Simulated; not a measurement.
# Sc2P2O8, PBE: a self-consistent calculation at fixed positions

Program: an electronic-structure code (development build), plane waves with its own PAW datasets. The cell is strained, with displaced atoms. It was generated, and needn't be a real material.

## Input

Lengths are in Å, energies in eV and positions fractional. Keys for the starting density, mixing and convergence are left out.

```yaml
crystal:
  lattice:
    - [-3.330978, 3.327291, 2.941827]
    - [3.319335, -3.318763, 2.918929]
    - [3.327213, 3.314998, -2.932147]
  atoms:
    - { symbol: Sc, position: [0.88568, 0.119194, 0.745801] }
    - { symbol: Sc, position: [0.12842, 0.868608, 0.258958] }
    - { symbol: P, position: [0.625992, 0.389917, 0.246766] }
    - { symbol: P, position: [0.337648, 0.609071, 0.755571] }
    - { symbol: O, position: [0.658491, 0.245467, 0.432681] }
    - { symbol: O, position: [0.206976, 0.283608, 0.550294] }
    - { symbol: O, position: [0.305633, 0.223721, 0.079089] }
    - { symbol: O, position: [0.224357, 0.657524, 0.936856] }
    - { symbol: O, position: [0.36396, 0.774845, 0.53533] }
    - { symbol: O, position: [0.798238, 0.364892, 0.070862] }
    - { symbol: O, position: [0.751237, 0.814324, 0.975891] }
    - { symbol: O, position: [0.776871, 0.696869, 0.406971] }
kpoints:
  mp_grid: { grid: [4, 4, 4], shift: [0.0, 0.5, 0.5] }
magnetization:
  spin_polarized: false
scf:
  occupations: { method: fermi_dirac }
  lower_state_search: "off"
hamiltonian:
  pseudopotentials: { kind: paw }
  xc: pbe
basis:
  ecutwfc: 420
```

## Result

- Free energy: -10332.5174 eV per cell, -861.0431 eV per atom (its zero depends on the PAW datasets)
- Energy extrapolated to zero smearing: -10332.5174 eV per cell
- Valence electrons: 80
- k-points at the start of the run: 32
- Spin: not polarised

Electrons near each atom are the smooth valence density's integral over a sphere (radii in Å: Sc 1.40, P 1.39, O 0.95). The spheres may overlap, only waves up to 11 Å⁻¹ are summed, and the values aren't ionic charges.

| Atom | Electrons |
|---|---|
| Sc 1 | 9.47 |
| Sc 2 | 9.82 |
| P 3 | 11.75 |
| P 4 | 9.17 |
| O 5 | 5.98 |
| O 6 | 5.93 |
| O 7 | 6.06 |
| O 8 | 6.12 |
| O 9 | 5.77 |
| O 10 | 5.91 |
| O 11 | 5.69 |
| O 12 | 6.15 |

Long-wave Fourier components of the smooth valence density, as the integral over the cell of the density times exp(-iG·r), in electrons:

| h k l | d, Å | Re | Im |
|---|---|---|---|
| 1 -1 0 | 4.701 | 0.37 | -0.77 |
| 0 0 1 | 4.696 | -0.40 | -4.47 |
| 1 0 -1 | 4.404 | 2.53 | -0.70 |
| 1 0 0 | 4.401 | 4.69 | 0.03 |
| 0 1 -1 | 4.388 | -4.13 | -0.45 |
| 0 1 0 | 4.387 | 1.61 | 0.19 |
| 1 -1 -1 | 3.323 | 23.8 | 0.28 |
| 1 -1 1 | 3.321 | -23.3 | -0.98 |
| 1 1 -1 | 2.930 | 0.06 | 1.94 |
| 2 -1 -1 | 2.657 | -4.30 | 0.38 |
| 2 -1 0 | 2.655 | 4.25 | 2.09 |
| 1 0 -2 | 2.652 | -1.15 | -0.55 |
| 1 0 1 | 2.650 | 3.74 | 1.99 |
| 0 1 -2 | 2.648 | 3.32 | 1.18 |

This state isn't known to be the ground state.
